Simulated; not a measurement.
# Ba2YO6Re, a composed functional: a self-consistent calculation at fixed positions

Program: an electronic-structure code (development build), plane waves with its own PAW datasets. The cell matches entry 1525765 of the Crystallography Open Database, at 1.002 times its volume per atom.

## Input

Lengths are in Å, energies in eV and positions fractional. Keys for the starting density, mixing and convergence are left out.

```yaml
crystal:
  lattice:
    - [0.0, 4.139289, 4.139289]
    - [4.139289, 0.0, 4.139289]
    - [4.139289, 4.139289, 0.0]
  atoms:
    - { symbol: Ba, position: [0.25, 0.25, 0.25] }
    - { symbol: Ba, position: [0.75, 0.75, 0.75] }
    - { symbol: "Y", position: [0.5, 0.5, 0.5] }
    - { symbol: O, position: [0.75, 0.25, 0.25] }
    - { symbol: O, position: [0.25, 0.75, 0.25] }
    - { symbol: O, position: [0.25, 0.75, 0.75] }
    - { symbol: O, position: [0.75, 0.25, 0.75] }
    - { symbol: O, position: [0.25, 0.25, 0.75] }
    - { symbol: O, position: [0.75, 0.75, 0.25] }
    - { symbol: Re, position: [0.0, 0.0, 0.0] }
kpoints:
  mp_grid: { grid: [4, 4, 4], shift: [0.0, 0.0, 0.0] }
magnetization:
  spin_polarized: false
scf:
  occupations: { method: fermi_dirac, width: 0.1271 }
  lower_state_search: "off"
hamiltonian:
  pseudopotentials: { kind: paw }
  xc:
    exchange: { pbe: { weight: 1.0, kappa: 0.455, mu: 0.2365 } }
    correlation: pbe
basis:
  ecutwfc: 420
```

## Result

- Free energy: -30030.6772 eV per cell, -3003.0677 eV per atom (its zero depends on the PAW datasets)
- Energy extrapolated to zero smearing: -30030.5379 eV per cell
- Valence electrons: 82
- k-points at the start of the run: 8
- Spin: not polarised

Electrons near each atom are the smooth valence density's integral over a sphere (radii in Å: Ba 1.40, Y 1.40, O 0.95, Re 1.40). The spheres may overlap, only waves up to 11 Å⁻¹ are summed, and the values aren't ionic charges.

| Atom | Electrons |
|---|---|
| Ba 1 | 7.38 |
| Ba 2 | 7.38 |
| Y 3 | 9.86 |
| O 4 | 5.70 |
| O 5 | 5.70 |
| O 6 | 5.70 |
| O 7 | 5.70 |
| O 8 | 5.70 |
| O 9 | 5.70 |
| Re 10 | 13.73 |

Long-wave Fourier components of the smooth valence density, as its integral over the cell times exp(-iG·r), in electrons:

| h k l | d, Å | Re | Im |
|---|---|---|---|
| 0 0 1 | 4.780 | 3.42 | 0.00 |
| 0 1 0 | 4.780 | 3.42 | 0.00 |
| 1 0 0 | 4.780 | 3.42 | 0.00 |
| 1 1 1 | 4.780 | 3.42 | 0.00 |
| 0 1 1 | 4.139 | 17.3 | 0.00 |
| 1 0 1 | 4.139 | 17.3 | 0.00 |
| 1 1 0 | 4.139 | 17.3 | 0.00 |
| 0 1 -1 | 2.927 | 10.7 | 0.00 |
| 1 0 -1 | 2.927 | 10.7 | 0.00 |
| 1 1 2 | 2.927 | 10.7 | 0.00 |
| 1 2 1 | 2.927 | 10.7 | 0.00 |
| 1 -1 0 | 2.927 | 10.7 | 0.00 |
| 2 1 1 | 2.927 | 10.7 | 0.00 |
| 0 1 2 | 2.496 | 2.23 | 0.00 |

This state isn't known to be the ground state.
